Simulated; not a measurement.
# Pb2Tm2F2H2, PBE: a self-consistent calculation at fixed positions

Program: an electronic-structure code (development build), plane waves with its own PAW datasets. The cell is a known structure type with other elements put in, at an estimated volume. It was generated, and needn't be a real material.

## Input

Lengths are in Å, energies in eV and positions fractional. Keys for the starting density, mixing and convergence are left out.

```yaml
crystal:
  lattice:
    - [0.0, 4.02644292, 0.0]
    - [5.46022208, -2.01322146, 0.0]
    - [-2.13264798, 2.01322146, -6.46365661]
  atoms:
    - { symbol: Pb, position: [0.1719, 0.103, 0.7592] }
    - { symbol: Pb, position: [0.8281, 0.897, 0.2408] }
    - { symbol: Tm, position: [0.4332, 0.6754, 0.809] }
    - { symbol: Tm, position: [0.5668, 0.3246, 0.191] }
    - { symbol: F, position: [0.198, 0.805, 0.409] }
    - { symbol: F, position: [0.802, 0.195, 0.591] }
    - { symbol: H, position: [0.108, 0.626, 0.41] }
    - { symbol: H, position: [0.892, 0.374, 0.59] }
kpoints:
  mp_grid: { grid: [5, 4, 3], shift: [0.0, 0.0, 0.5] }
magnetization:
  spin_polarized: true
scf:
  occupations: { method: fermi_dirac, width: 0.0672 }
hamiltonian:
  pseudopotentials: { kind: paw }
  xc: pbe
basis:
  ecutwfc: 420
```

## Result

- Free energy: -51280.2135 eV per cell, -6410.0267 eV per atom (its zero depends on the PAW datasets)
- Energy extrapolated to zero smearing: -51280.0766 eV per cell
- Valence electrons: 90
- k-points at the start of the run: 31
- Spin: collinear
- Total spin moment of the cell: about 2.4 μB

Electrons near each atom are the smooth valence density's integral over a sphere (radii in Å: Pb 1.40, Tm 1.40, F 0.96, H 0.66). The spheres may overlap, only waves up to 11 Å⁻¹ are summed, and the values aren't ionic charges. The spin moments are the program's own, from other spheres that don't overlap.

| Atom | Electrons | Spin moment, μB |
|---|---|---|
| Pb 1 | 12.16 | 0.00 |
| Pb 2 | 12.16 | 0.00 |
| Tm 3 | 20.86 | 1.24 |
| Tm 4 | 20.86 | 1.24 |
| F 5 | 6.86 | 0.00 |
| F 6 | 6.86 | 0.00 |
| H 7 | 1.01 | 0.00 |
| H 8 | 1.01 | 0.00 |

Long-wave Fourier components of the smooth valence density, as its integral over the cell times exp(-iG·r), in electrons:

| h k l | d, Å | Re | Im |
|---|---|---|---|
| 0 0 1 | 6.464 | 4.01 | 0.00 |
| 0 1 0 | 5.185 | 3.04 | 0.00 |
| 0 1 -1 | 4.855 | 4.34 | 0.00 |
| 1 0 0 | 3.719 | -18.6 | 0.00 |
| 1 -1 1 | 3.719 | -18.6 | 0.00 |
| 0 1 1 | 3.539 | -19.0 | 0.00 |
| 1 0 1 | 3.500 | 7.20 | 0.00 |
| 1 -1 0 | 3.500 | 7.21 | 0.00 |
| 0 1 -2 | 3.235 | 28.2 | 0.00 |
| 0 0 2 | 3.232 | -35.2 | 0.00 |
| 1 0 -1 | 3.004 | -33.1 | 0.00 |
| 1 -1 2 | 3.004 | -33.1 | 0.00 |
| 0 2 -1 | 2.719 | -37.4 | 0.00 |
| 1 1 0 | 2.699 | 30.9 | 0.00 |

This state isn't known to be the ground state. An open f shell has many self-consistent states, and a run often ends in a higher one.
